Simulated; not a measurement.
# Tl2Cl2, PBEsol: a self-consistent calculation at fixed positions

Program: an electronic-structure code (development build), plane waves with its own PAW datasets. The cell is strained, with displaced atoms. It was generated, and needn't be a real material.

## Input

Lengths are in Å, energies in eV and positions fractional. Keys for the starting density, mixing and convergence are left out.

```yaml
crystal:
  lattice:
    - [7.827153, -0.009499, 0.025379]
    - [-0.00475, 3.893641, 0.020243]
    - [0.01269, 0.020243, 3.846836]
  atoms:
    - { symbol: Tl, position: [0.00727, 0.008746, 0.989287] }
    - { symbol: Tl, position: [0.499404, 0.048733, 0.037912] }
    - { symbol: Cl, position: [0.263572, 0.513425, 0.501446] }
    - { symbol: Cl, position: [0.755439, 0.457687, 0.489865] }
kpoints:
  mp_grid: { grid: [3, 5, 5], shift: [0.0, 0.5, 0.5] }
magnetization:
  spin_polarized: false
scf:
  occupations: { method: fermi_dirac }
  lower_state_search: "off"
hamiltonian:
  pseudopotentials: { kind: paw }
  xc: pbesol
basis:
  ecutwfc: 420
```

## Result

- Free energy: -24716.5712 eV per cell, -6179.1428 eV per atom (its zero depends on the PAW datasets)
- Energy extrapolated to zero smearing: -24716.5712 eV per cell
- Valence electrons: 40
- k-points at the start of the run: 38
- Spin: not polarised

Electrons near each atom are the smooth valence density's integral over a sphere (radii in Å: Tl 1.40, Cl 1.28). The spheres may overlap, only waves up to 11 Å⁻¹ are summed, and the values aren't ionic charges.

| Atom | Electrons |
|---|---|
| Tl 1 | 11.10 |
| Tl 2 | 11.11 |
| Cl 3 | 6.13 |
| Cl 4 | 6.13 |

Long-wave Fourier components of the smooth valence density, as its integral over the cell times exp(-iG·r), in electrons:

| h k l | d, Å | Re | Im |
|---|---|---|---|
| 1 0 0 | 7.827 | -0.35 | -0.55 |
| 2 0 0 | 3.913 | 7.87 | 0.40 |
| 0 1 0 | 3.893 | 7.59 | -3.91 |
| 0 0 1 | 3.847 | 7.52 | -1.69 |
| 1 -1 0 | 3.489 | -0.90 | -2.15 |
| 1 1 0 | 3.482 | 2.01 | 1.61 |
| 1 0 1 | 3.461 | 0.72 | 1.96 |
| 1 0 -1 | 3.443 | 0.07 | -2.75 |
| 2 -1 0 | 2.764 | 18.3 | 0.42 |
| 2 1 0 | 2.757 | 18.2 | -2.92 |
| 2 0 1 | 2.752 | 18.5 | -2.14 |
| 0 1 1 | 2.751 | 17.6 | -2.44 |
| 2 0 -1 | 2.734 | 18.2 | -0.37 |
| 0 1 -1 | 2.722 | 18.3 | -0.79 |

This state isn't known to be the ground state.
